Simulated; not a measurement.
# Mg4Pt2Si2, PBE: a self-consistent calculation at fixed positions

Program: an electronic-structure code (development build), plane waves with its own PAW datasets. The cell is strained, with displaced atoms. It was generated, and needn't be a real material.

## Input

Lengths are in Å, energies in eV and positions fractional. Keys for the starting density, mixing and convergence are left out.

```yaml
crystal:
  lattice:
    - [2.136558, 3.831007, -0.026347]
    - [-2.065941, 3.790236, -0.052027]
    - [0.051566, -0.09086, 8.507804]
  atoms:
    - { symbol: Mg, position: [0.34121, 0.325882, 0.580893] }
    - { symbol: Mg, position: [0.659616, 0.666573, 0.084914] }
    - { symbol: Mg, position: [0.338015, 0.31015, 0.92539] }
    - { symbol: Mg, position: [0.660997, 0.67324, 0.413645] }
    - { symbol: Pt, position: [0.35233, 0.325631, 0.239426] }
    - { symbol: Pt, position: [0.677721, 0.664985, 0.756752] }
    - { symbol: Si, position: [0.001071, 0.002496, 0.242035] }
    - { symbol: Si, position: [0.995516, 0.009425, 0.75059] }
kpoints:
  mp_grid: { grid: [5, 5, 2], shift: [0.5, 0.5, 0.5] }
magnetization:
  spin_polarized: false
scf:
  occupations: { method: fermi_dirac }
  lower_state_search: "off"
hamiltonian:
  pseudopotentials: { kind: paw }
  xc: pbe
basis:
  ecutwfc: 420
```

## Result

- Free energy: -34017.5832 eV per cell, -4252.1979 eV per atom (its zero depends on the PAW datasets)
- Energy extrapolated to zero smearing: -34017.5537 eV per cell
- Valence electrons: 84
- k-points at the start of the run: 25
- Spin: not polarised

Electrons near each atom are the smooth valence density's integral over a sphere (radii in Å: Mg 1.40, Pt 1.40, Si 1.40). The spheres may overlap, only waves up to 11 Å⁻¹ are summed, and the values aren't ionic charges.

| Atom | Electrons |
|---|---|
| Mg 1 | 9.06 |
| Mg 2 | 9.19 |
| Mg 3 | 9.15 |
| Mg 4 | 9.07 |
| Pt 5 | 17.22 |
| Pt 6 | 17.18 |
| Si 7 | 3.50 |
| Si 8 | 3.46 |

Long-wave Fourier components of the smooth valence density, as the integral over the cell of the density times exp(-iG·r), in electrons:

| h k l | d, Å | Re | Im |
|---|---|---|---|
| 0 0 1 | 8.506 | 2.25 | -0.78 |
| 0 0 2 | 4.253 | -15.1 | -1.16 |
| 1 1 0 | 3.809 | -25.5 | 0.10 |
| 1 0 0 | 3.709 | -26.5 | 1.30 |
| 0 1 0 | 3.650 | -22.7 | -1.00 |
| 1 1 -1 | 3.504 | -9.73 | 1.34 |
| 1 1 1 | 3.450 | 7.43 | -1.74 |
| 1 0 1 | 3.401 | -8.81 | 1.93 |
| 1 0 -1 | 3.399 | 7.44 | -2.67 |
| 0 1 -1 | 3.380 | 7.60 | -0.91 |
| 0 1 1 | 3.329 | -7.99 | -0.62 |
| 1 1 -2 | 2.868 | -1.60 | 0.81 |
| 0 0 3 | 2.835 | -2.48 | -0.22 |
| 1 1 2 | 2.808 | 3.35 | -0.53 |

This state isn't known to be the ground state.
